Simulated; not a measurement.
# Pd5ZnSeMn3Rh3As3, a composed functional: a self-consistent calculation at fixed positions

Program: an electronic-structure code (development build), plane waves with its own PAW datasets. The cell is a stack of two films. It was generated, and needn't be a real material.

## Input

Lengths are in Å, energies in eV and positions fractional. Keys for the starting density, mixing and convergence are left out.

```yaml
crystal:
  lattice:
    - [3.974319, -0.017902, -0.061325]
    - [-0.031346, 6.936161, -5.5e-05]
    - [-0.167963, -8.7e-05, 10.494518]
  atoms:
    - { symbol: Pd, position: [0.585805, 0.985059, 0.096396] }
    - { symbol: Pd, position: [0.11362, 0.984196, 0.30346] }
    - { symbol: Pd, position: [0.609408, 0.538352, 0.084277] }
    - { symbol: Pd, position: [0.117037, 0.502842, 0.307059] }
    - { symbol: Pd, position: [0.613433, 0.249461, 0.301204] }
    - { symbol: Zn, position: [0.148582, 0.238772, 0.102336] }
    - { symbol: Se, position: [0.617608, 0.745333, 0.286933] }
    - { symbol: Mn, position: [0.891263, 0.889768, 0.799208] }
    - { symbol: Mn, position: [0.935547, 0.391512, 0.71853] }
    - { symbol: Mn, position: [0.915533, 0.974753, 0.516551] }
    - { symbol: Rh, position: [0.424079, 0.697215, 0.654903] }
    - { symbol: Rh, position: [0.454311, 0.222448, 0.880727] }
    - { symbol: Rh, position: [0.405431, 0.336372, 0.520038] }
    - { symbol: As, position: [0.939961, 0.57298, 0.510271] }
    - { symbol: As, position: [0.37354, 0.094876, 0.677072] }
    - { symbol: As, position: [0.41812, 0.581393, 0.844057] }
kpoints:
  mp_grid: { grid: [5, 3, 2], shift: [0.5, 0.5, 0.0] }
magnetization:
  spin_polarized: false
scf:
  occupations: { method: gaussian, width: 0.0246 }
  lower_state_search: "off"
hamiltonian:
  pseudopotentials: { kind: paw }
  xc:
    exchange: { pbe: { weight: 1.0, kappa: 0.956, mu: 0.2057 } }
    correlation: pbesol
basis:
  ecutwfc: 420
```

## Result

- Free energy: -89131.5409 eV per cell, -5570.7213 eV per atom (its zero depends on the PAW datasets)
- Energy extrapolated to zero smearing: -89131.5354 eV per cell
- Valence electrons: 259
- k-points at the start of the run: 16
- Spin: not polarised

Electrons near each atom are the smooth valence density's integral over a sphere (radii in Å: Pd 1.40, Zn 1.40, Se 1.40, Mn 1.40, Rh 1.40, As 1.40). The spheres may overlap, only waves up to 11 Å⁻¹ are summed, and the values aren't ionic charges.

| Atom | Electrons |
|---|---|
| Pd 1 | 17.18 |
| Pd 2 | 17.35 |
| Pd 3 | 17.12 |
| Pd 4 | 17.46 |
| Pd 5 | 17.32 |
| Zn 6 | 11.21 |
| Se 7 | 15.11 |
| Mn 8 | 13.98 |
| Mn 9 | 14.25 |
| Mn 10 | 14.18 |
| Rh 11 | 16.45 |
| Rh 12 | 16.20 |
| Rh 13 | 16.34 |
| As 14 | 14.33 |
| As 15 | 14.35 |
| As 16 | 14.39 |

Long-wave Fourier components of the smooth valence density, as its integral over the cell times exp(-iG·r), in electrons:

| h k l | d, Å | Re | Im |
|---|---|---|---|
| 0 0 1 | 10.491 | -21.3 | -7.56 |
| 0 1 0 | 6.936 | -8.95 | -12.0 |
| 0 1 -1 | 5.786 | 7.94 | -1.54 |
| 0 1 1 | 5.785 | 3.13 | -9.84 |
| 0 0 2 | 5.245 | -32.6 | -5.57 |
| 0 1 -2 | 4.184 | -7.73 | -4.73 |
| 0 1 2 | 4.183 | -4.87 | -12.8 |
| 1 0 0 | 3.973 | -27.4 | -0.97 |
| 1 0 -1 | 3.755 | -40.7 | 12.9 |
| 1 0 1 | 3.677 | -18.7 | 2.66 |
| 0 0 3 | 3.497 | 2.95 | 1.19 |
| 0 2 0 | 3.468 | 21.3 | -6.99 |
| 1 -1 0 | 3.461 | 25.4 | -2.73 |
| 1 1 0 | 3.434 | -11.2 | 12.8 |

This state isn't known to be the ground state.
